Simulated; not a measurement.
# ErS, r2SCAN: a self-consistent calculation at fixed positions

Program: an electronic-structure code (development build), plane waves with its own PAW datasets. The cell is a known structure type with other elements put in, at an estimated volume. It was generated, and needn't be a real material.

## Input

Lengths are in Å, energies in eV and positions fractional. Keys for the starting density, mixing and convergence are left out.

```yaml
crystal:
  lattice:
    - [0.0, 2.735252, 2.735252]
    - [2.735252, 0.0, 2.735252]
    - [2.735252, 2.735252, 0.0]
  atoms:
    - { symbol: Er, position: [0.0, 0.0, 0.0] }
    - { symbol: S, position: [0.5, 0.5, 0.5] }
kpoints:
  mp_grid: { grid: [6, 6, 6], shift: [0.0, 0.0, 0.0] }
magnetization:
  spin_polarized: false
scf:
  occupations: { method: fermi_dirac }
  lower_state_search: standard
hamiltonian:
  pseudopotentials: { kind: paw }
  xc: r2scan
basis:
  ecutwfc: 500
```

## Result

- Free energy: -13007.4405 eV per cell, -6503.7202 eV per atom (its zero depends on the PAW datasets)
- Energy extrapolated to zero smearing: -13007.2629 eV per cell
- Valence electrons: 28
- k-points at the start of the run: 112 (the crystal's symmetry wasn't imposed)
- Spin: not polarised

Electrons near each atom are the smooth valence density's integral over a sphere (radii in Å: Er 1.40, S 1.32). The spheres may overlap, only waves up to 11 Å⁻¹ are summed, and the values aren't ionic charges.

| Atom | Electrons |
|---|---|
| Er 1 | 20.11 |
| S 2 | 5.57 |

Long-wave Fourier components of the smooth valence density, as its integral over the cell times exp(-iG·r), in electrons:

| h k l | d, Å | Re | Im |
|---|---|---|---|
| 0 0 1 | 3.158 | 12.1 | 0.00 |
| 0 1 0 | 3.158 | 12.1 | 0.00 |
| 1 0 0 | 3.158 | 12.1 | 0.00 |
| 1 1 1 | 3.158 | 12.1 | 0.00 |
| 0 1 1 | 2.735 | 16.0 | 0.00 |
| 1 0 1 | 2.735 | 16.0 | 0.00 |
| 1 1 0 | 2.735 | 16.0 | 0.00 |
| 1 2 1 | 1.934 | 10.5 | 0.00 |
| 2 1 1 | 1.934 | 10.5 | 0.00 |
| 0 1 -1 | 1.934 | 10.5 | 0.00 |
| 1 0 -1 | 1.934 | 10.5 | 0.00 |
| 1 1 2 | 1.934 | 10.5 | 0.00 |
| 1 -1 0 | 1.934 | 10.5 | 0.00 |
| 0 1 2 | 1.649 | 7.80 | 0.00 |

This state isn't known to be the ground state.
